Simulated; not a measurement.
# Sc, HSE06: a self-consistent calculation at fixed positions

Program: an electronic-structure code (development build), plane waves with its own PAW datasets. The system is an isolated atom, molecule or cluster in a periodic box.

## Input

Lengths are in Å, energies in eV and positions fractional. Keys for the starting density, mixing and convergence are left out.

```yaml
crystal:
  lattice:
    - [8.24405, 0.0, 0.0]
    - [0.0, 8.624246, 0.0]
    - [0.0, 0.0, 8.663999]
  atoms:
    - { symbol: Sc, position: [0.5, 0.5, 0.5], spin: 1.0 }
kpoints:
  mp_grid: { grid: [1, 1, 1], shift: [0, 0, 0] }
magnetization:
  spin_polarized: true
scf:
  occupations: { method: fermi_dirac }
hamiltonian:
  pseudopotentials: { kind: paw }
  xc: hse06
basis:
  ecutwfc: 420
```

## Result

- Free energy: -2132.4737 eV per cell, -2132.4737 eV per atom (its zero depends on the PAW datasets)
- Energy extrapolated to zero smearing: -2132.4737 eV per cell
- Valence electrons: 11
- k-points at the start of the run: 1
- Spin: collinear
- Total spin moment of the cell: about 1.0 μB

Electrons near each atom are the smooth valence density's integral over a sphere (radii in Å: Sc 1.40). The spheres may overlap, only waves up to 11 Å⁻¹ are summed, and the values aren't ionic charges. The spin moments are the program's own, from other spheres that don't overlap.

| Atom | Electrons | Spin moment, μB |
|---|---|---|
| Sc 1 | 9.20 | 1.00 |

Long-wave Fourier components of the smooth valence density, as its integral over the cell times exp(-iG·r), in electrons:

| h k l | d, Å | Re | Im |
|---|---|---|---|
| 0 0 1 | 8.664 | -9.92 | 0.00 |
| 0 1 0 | 8.624 | -9.91 | 0.00 |
| 1 0 0 | 8.244 | -9.83 | 0.00 |
| 0 1 1 | 6.112 | 9.07 | 0.00 |
| 0 1 -1 | 6.112 | 9.07 | 0.00 |
| 1 0 1 | 5.972 | 9.03 | 0.00 |
| 1 0 -1 | 5.972 | 9.03 | 0.00 |
| 1 1 0 | 5.959 | 9.02 | 0.00 |
| 1 -1 0 | 5.959 | 9.02 | 0.00 |
| 1 1 1 | 4.910 | -8.37 | 0.00 |
| 1 1 -1 | 4.910 | -8.37 | 0.00 |
| 1 -1 1 | 4.910 | -8.37 | 0.00 |
| 1 -1 -1 | 4.910 | -8.37 | 0.00 |
| 0 0 2 | 4.332 | 7.92 | 0.00 |

This state isn't known to be the ground state.
